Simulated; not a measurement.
# Cs4Ge6, r2SCAN: a self-consistent calculation at fixed positions

Program: an electronic-structure code (development build), plane waves with its own PAW datasets. The cell is a known structure type with other elements put in, then strained and with its atoms displaced. It was generated, and needn't be a real material.

## Input

Lengths are in Å, energies in eV and positions fractional. Keys for the starting density, mixing and convergence are left out.

```yaml
crystal:
  lattice:
    - [-4.905243, -0.162583, 4.792783]
    - [4.884637, 0.244565, 4.771011]
    - [0.295895, 7.785196, 4.84704]
  atoms:
    - { symbol: Cs, position: [0.752516, 0.262034, 0.491954] }
    - { symbol: Cs, position: [0.247955, 0.751994, 0.49241] }
    - { symbol: Ge, position: [0.137816, 0.12129, 0.14308] }
    - { symbol: Ge, position: [0.253931, 0.256148, 0.870002] }
    - { symbol: Ge, position: [0.879047, 0.878326, 0.869688] }
    - { symbol: Ge, position: [0.711767, 0.734552, 0.149136] }
    - { symbol: Ge, position: [0.879493, 0.845557, 0.285133] }
    - { symbol: Ge, position: [0.145549, 0.161323, 0.704547] }
    - { symbol: Cs, position: [0.708838, 0.290284, 0.009493] }
    - { symbol: Cs, position: [0.284703, 0.709583, 0.009331] }
kpoints:
  mp_grid: { grid: [3, 3, 3], shift: [0.0, 0.0, 0.0] }
magnetization:
  spin_polarized: false
scf:
  occupations: { method: fermi_dirac }
  lower_state_search: "off"
hamiltonian:
  pseudopotentials: { kind: paw }
  xc: r2scan
basis:
  ecutwfc: 500
```

## Result

- Free energy: -48559.1272 eV per cell, -4855.9127 eV per atom (its zero depends on the PAW datasets)
- Energy extrapolated to zero smearing: -48559.0231 eV per cell
- Valence electrons: 120
- k-points at the start of the run: 14
- Spin: not polarised

Electrons near each atom are the smooth valence density's integral over a sphere (radii in Å: Cs 1.40, Ge 1.40). The spheres may overlap, only waves up to 11 Å⁻¹ are summed, and the values aren't ionic charges.

| Atom | Electrons |
|---|---|
| Cs 1 | 6.69 |
| Cs 2 | 6.70 |
| Ge 3 | 13.45 |
| Ge 4 | 13.35 |
| Ge 5 | 13.24 |
| Ge 6 | 13.23 |
| Ge 7 | 13.25 |
| Ge 8 | 13.22 |
| Cs 9 | 6.73 |
| Cs 10 | 6.72 |

Long-wave Fourier components of the smooth valence density, as its integral over the cell times exp(-iG·r), in electrons:

| h k l | d, Å | Re | Im |
|---|---|---|---|
| 0 0 1 | 7.724 | 27.3 | -3.55 |
| 0 1 1 | 6.399 | 31.4 | -0.13 |
| 1 0 0 | 6.369 | 28.2 | -2.75 |
| 1 0 1 | 6.162 | 25.2 | 0.58 |
| 0 1 0 | 6.082 | 26.6 | -0.30 |
| 1 -1 0 | 4.883 | 50.4 | -1.46 |
| 1 1 1 | 4.781 | -12.8 | -1.86 |
| 1 -1 -1 | 4.287 | 28.0 | 1.18 |
| 0 1 2 | 4.251 | -18.4 | -1.27 |
| 1 0 -1 | 4.207 | -18.7 | -1.47 |
| 1 1 2 | 4.097 | -8.98 | 2.76 |
| 1 1 0 | 4.034 | -8.74 | -2.70 |
| 1 0 2 | 4.031 | -19.0 | 2.73 |
| 1 -1 1 | 3.984 | 21.0 | 0.32 |

This state isn't known to be the ground state.
